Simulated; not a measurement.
# LaAg, PBE: a self-consistent calculation at fixed positions

Program: an electronic-structure code (development build), plane waves with its own PAW datasets. The cell is a known structure type with other elements put in, then strained and with its atoms displaced. It was generated, and needn't be a real material.

## Input

Lengths are in Å, energies in eV and positions fractional. Keys for the starting density, mixing and convergence are left out.

```yaml
crystal:
  lattice:
    - [3.97039, -0.026538, -0.012209]
    - [-0.026538, 4.020894, -0.050574]
    - [-0.012209, -0.050574, 4.042933]
  atoms:
    - { symbol: La, position: [0.024833, 0.993124, 0.016333] }
    - { symbol: Ag, position: [0.445537, 0.520674, 0.502283] }
kpoints:
  mp_grid: { grid: [5, 5, 5], shift: [0.0, 0.5, 0.0] }
magnetization:
  spin_polarized: false
scf:
  occupations: { method: methfessel_paxton, width: 0.0202 }
  lower_state_search: "off"
hamiltonian:
  pseudopotentials: { kind: paw }
  xc: pbe
basis:
  ecutwfc: 420
```

## Result

- Free energy: -13840.9584 eV per cell, -6920.4792 eV per atom (its zero depends on the PAW datasets)
- Energy extrapolated to zero smearing: -13840.9585 eV per cell
- Valence electrons: 30
- k-points at the start of the run: 63
- Spin: not polarised

Electrons near each atom are the smooth valence density's integral over a sphere (radii in Å: La 1.40, Ag 1.40). The spheres may overlap, only waves up to 11 Å⁻¹ are summed, and the values aren't ionic charges.

| Atom | Electrons |
|---|---|
| La 1 | 8.10 |
| Ag 2 | 18.00 |

Long-wave Fourier components of the smooth valence density, as its integral over the cell times exp(-iG·r), in electrons:

| h k l | d, Å | Re | Im |
|---|---|---|---|
| 0 0 1 | 4.042 | -9.16 | -0.40 |
| 0 1 0 | 4.020 | -9.02 | 2.21 |
| 1 0 0 | 3.970 | -8.34 | -5.94 |
| 0 1 -1 | 2.887 | 15.8 | -0.88 |
| 1 -1 0 | 2.844 | 14.3 | 4.80 |
| 1 0 -1 | 2.841 | 14.9 | 4.03 |
| 1 0 1 | 2.823 | 14.8 | 2.98 |
| 0 1 1 | 2.815 | 15.4 | -1.93 |
| 1 1 0 | 2.806 | 15.2 | 2.13 |
| 1 -1 1 | 2.340 | -6.64 | -5.16 |
| 1 1 -1 | 2.329 | -7.30 | -2.27 |
| 1 -1 -1 | 2.311 | -6.38 | -4.85 |
| 1 1 1 | 2.281 | -7.32 | -2.41 |
| 0 0 2 | 2.021 | 9.90 | -0.54 |

This state isn't known to be the ground state.
